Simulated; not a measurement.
# Cu4NiSi2S7, r2SCAN: a self-consistent calculation at fixed positions

Program: an electronic-structure code (development build), plane waves with its own PAW datasets. The cell is disordered. It was generated, and needn't be a real material.

## Input

Lengths are in Å, energies in eV and positions fractional. Keys for the starting density, mixing and convergence are left out.

```yaml
crystal:
  lattice:
    - [7.320506, -0.388663, -0.764178]
    - [-0.063444, 4.984984, -0.111763]
    - [0.515127, -1.460699, 7.338539]
  atoms:
    - { symbol: Cu, position: [0.624916, 0.964657, 0.416729] }
    - { symbol: Cu, position: [0.054271, 0.507644, 0.536996] }
    - { symbol: Ni, position: [0.632196, 0.405612, 0.21089] }
    - { symbol: Cu, position: [0.36816, 0.455745, 0.866823] }
    - { symbol: Cu, position: [0.076625, 0.840404, 0.914506] }
    - { symbol: Si, position: [0.373857, 0.90543, 0.682289] }
    - { symbol: Si, position: [0.238128, 0.529023, 0.219635] }
    - { symbol: S, position: [0.725517, 0.417084, 0.710741] }
    - { symbol: S, position: [0.645616, 0.878226, 0.909098] }
    - { symbol: S, position: [0.41527, 0.407764, 0.49784] }
    - { symbol: S, position: [0.937228, 0.351865, 0.986406] }
    - { symbol: S, position: [0.940598, 0.803257, 0.247585] }
    - { symbol: S, position: [0.38633, 0.969496, 0.132161] }
    - { symbol: S, position: [0.938485, 0.026814, 0.627168] }
kpoints:
  mp_grid: { grid: [3, 4, 3], shift: [0.5, 0.0, 0.5] }
magnetization:
  spin_polarized: false
scf:
  occupations: { method: fermi_dirac, width: 0.1097 }
  lower_state_search: "off"
hamiltonian:
  pseudopotentials: { kind: paw }
  xc: r2scan
basis:
  ecutwfc: 500
```

## Result

- Free energy: -39979.1609 eV per cell, -2855.6543 eV per atom (its zero depends on the PAW datasets)
- Energy extrapolated to zero smearing: -39978.9855 eV per cell
- Valence electrons: 144
- k-points at the start of the run: 19
- Spin: not polarised

Electrons near each atom are the smooth valence density's integral over a sphere (radii in Å: Cu 1.40, Ni 1.38, Si 1.40, S 1.32). The spheres may overlap, only waves up to 11 Å⁻¹ are summed, and the values aren't ionic charges.

| Atom | Electrons |
|---|---|
| Cu 1 | 18.08 |
| Cu 2 | 18.04 |
| Ni 3 | 16.98 |
| Cu 4 | 18.08 |
| Cu 5 | 18.08 |
| Si 6 | 2.79 |
| Si 7 | 2.81 |
| S 8 | 5.03 |
| S 9 | 5.06 |
| S 10 | 5.13 |
| S 11 | 5.03 |
| S 12 | 5.05 |
| S 13 | 5.11 |
| S 14 | 5.07 |

Long-wave Fourier components of the smooth valence density, as its integral over the cell times exp(-iG·r), in electrons:

| h k l | d, Å | Re | Im |
|---|---|---|---|
| 1 0 0 | 7.351 | -3.33 | 1.35 |
| 0 0 1 | 7.316 | 0.90 | 3.94 |
| 1 0 -1 | 5.286 | -24.5 | -31.6 |
| 1 0 1 | 5.090 | 22.3 | 3.02 |
| 0 1 0 | 4.855 | -18.0 | 6.16 |
| 0 1 -1 | 4.529 | 4.72 | 11.8 |
| 1 -1 0 | 4.188 | -7.04 | -3.74 |
| 1 -1 1 | 3.930 | 14.4 | -15.1 |
| 1 1 0 | 3.927 | 7.73 | 32.5 |
| 1 1 -1 | 3.786 | 44.9 | -10.0 |
| 0 1 1 | 3.690 | -7.02 | -1.62 |
| 2 0 0 | 3.675 | 22.3 | -27.2 |
| 0 0 2 | 3.658 | 13.6 | 22.5 |
| 1 -1 -1 | 3.397 | 31.9 | -32.2 |

This state isn't known to be the ground state.
